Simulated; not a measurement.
# Sb2Br2S2, PBE: a self-consistent calculation at fixed positions

Program: an electronic-structure code (development build), plane waves with its own PAW datasets. The cell is a known structure type with other elements put in, then strained and with its atoms displaced. It was generated, and needn't be a real material.

## Input

Lengths are in Å, energies in eV and positions fractional. Keys for the starting density, mixing and convergence are left out.

```yaml
crystal:
  lattice:
    - [6.222118, -0.002479, -0.002381]
    - [-0.001699, 4.262705, -0.001724]
    - [-0.205475, -0.003439, 8.705649]
  atoms:
    - { symbol: Sb, position: [0.01193, 0.254032, 0.189065] }
    - { symbol: Sb, position: [0.936461, 0.692791, 0.810603] }
    - { symbol: Br, position: [0.724349, 0.303352, 0.020952] }
    - { symbol: Br, position: [0.28662, 0.66582, 0.001022] }
    - { symbol: S, position: [0.348039, 0.204425, 0.378276] }
    - { symbol: S, position: [0.622312, 0.77866, 0.621337] }
kpoints:
  mp_grid: { grid: [3, 4, 2], shift: [0.5, 0.0, 0.0] }
magnetization:
  spin_polarized: false
scf:
  occupations: { method: fermi_dirac }
  lower_state_search: "off"
hamiltonian:
  pseudopotentials: { kind: paw }
  xc: pbe
basis:
  ecutwfc: 420
```

## Result

- Free energy: -20335.2837 eV per cell, -3389.2139 eV per atom (its zero depends on the PAW datasets)
- Energy extrapolated to zero smearing: -20335.2113 eV per cell
- Valence electrons: 56
- k-points at the start of the run: 14
- Spin: not polarised

Electrons near each atom are the smooth valence density's integral over a sphere (radii in Å: Sb 1.40, Br 1.40, S 1.32). The spheres may overlap, only waves up to 11 Å⁻¹ are summed, and the values aren't ionic charges.

| Atom | Electrons |
|---|---|
| Sb 1 | 13.01 |
| Sb 2 | 12.86 |
| Br 3 | 6.22 |
| Br 4 | 6.03 |
| S 5 | 4.94 |
| S 6 | 4.96 |

Long-wave Fourier components of the smooth valence density, as its integral over the cell times exp(-iG·r), in electrons:

| h k l | d, Å | Re | Im |
|---|---|---|---|
| 0 0 1 | 8.706 | 14.7 | -0.86 |
| 1 0 0 | 6.220 | 15.8 | 3.37 |
| 1 0 -1 | 5.120 | 20.2 | 2.88 |
| 1 0 1 | 5.005 | 1.40 | 0.55 |
| 0 0 2 | 4.353 | -6.90 | -1.22 |
| 0 1 0 | 4.263 | -6.07 | -0.92 |
| 0 1 -1 | 3.830 | 18.0 | 2.70 |
| 0 1 1 | 3.827 | -29.9 | -3.79 |
| 1 0 -2 | 3.607 | -18.1 | -2.52 |
| 1 0 2 | 3.527 | -12.3 | -2.28 |
| 1 -1 0 | 3.518 | -1.06 | 0.96 |
| 1 1 0 | 3.515 | -6.41 | -3.04 |
| 1 -1 -1 | 3.276 | -21.4 | 0.46 |
| 1 1 -1 | 3.276 | 20.6 | 5.36 |

This state isn't known to be the ground state.
